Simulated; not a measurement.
# W2Ga2In2, PBE with spin-orbit coupling: a self-consistent calculation at fixed positions

Program: an electronic-structure code (development build), plane waves with its own PAW datasets. The cell is a known structure type with other elements put in, then strained and with its atoms displaced. It was generated, and needn't be a real material.

## Input

Lengths are in Å, energies in eV and positions fractional. Keys for the starting density, mixing and convergence are left out.

```yaml
crystal:
  lattice:
    - [3.84403, -0.012154, 0.000156]
    - [1.94841, -7.776761, -0.046139]
    - [-0.000151, -0.020619, -3.78135]
  atoms:
    - { symbol: W, position: [0.916219, 0.175158, 0.750875], spin: 1, spin_axis: [-4.0e-05, -0.00545, -0.99999] }
    - { symbol: W, position: [0.08444, 0.817394, 0.2384], spin: 1, spin_axis: [-4.0e-05, -0.00545, -0.99999] }
    - { symbol: Ga, position: [0.286285, 0.384509, 0.251244] }
    - { symbol: Ga, position: [0.706035, 0.596627, 0.731334] }
    - { symbol: In, position: [0.442824, 0.081719, 0.257802] }
    - { symbol: In, position: [0.531038, 0.938742, 0.747434] }
kpoints:
  mp_grid: { grid: [5, 3, 5], shift: [0.5, 0.5, 0.5] }
magnetization:
  noncollinear: true
  spin_orbit: true
scf:
  occupations: { method: gaussian, width: 0.1244 }
hamiltonian:
  pseudopotentials: { kind: paw_fr }
  xc: pbe
basis:
  ecutwfc: 420
```

## Result

- Free energy: -39573.5098 eV per cell, -6595.5850 eV per atom (its zero depends on the PAW datasets)
- Energy extrapolated to zero smearing: -39573.4971 eV per cell
- Valence electrons: 80
- k-points at the start of the run: 75
- Spin: spinor wavefunctions, with every site's spin moment under 0.01 μB

Electrons near each atom are the smooth valence density's integral over a sphere (radii in Å: W 1.40, Ga 1.40, In 1.40). The spheres may overlap, only waves up to 11 Å⁻¹ are summed, and the values aren't ionic charges.

| Atom | Electrons |
|---|---|
| W 1 | 12.39 |
| W 2 | 12.21 |
| Ga 3 | 11.94 |
| Ga 4 | 11.76 |
| In 5 | 12.69 |
| In 6 | 12.62 |

Long-wave Fourier components of the smooth valence density, as its integral over the cell times exp(-iG·r), in electrons:

| h k l | d, Å | Re | Im |
|---|---|---|---|
| 0 1 0 | 7.770 | 13.0 | -2.24 |
| 0 2 0 | 3.885 | 4.54 | -1.44 |
| 0 0 1 | 3.781 | -1.13 | -0.01 |
| 1 1 0 | 3.737 | -10.7 | -0.69 |
| 1 0 0 | 3.726 | -6.46 | -1.56 |
| 0 1 1 | 3.415 | -3.31 | 0.28 |
| 0 1 -1 | 3.385 | 4.88 | -0.13 |
| 1 2 0 | 3.097 | 1.27 | 2.78 |
| 1 -1 0 | 3.077 | 2.03 | -2.14 |
| 0 2 1 | 2.725 | 15.0 | 5.22 |
| 0 2 -1 | 2.694 | -16.7 | -2.36 |
| 1 1 1 | 2.662 | 25.8 | 2.62 |
| 1 0 -1 | 2.658 | 27.3 | -0.39 |
| 1 1 -1 | 2.655 | -23.4 | -0.44 |

This state isn't known to be the ground state.
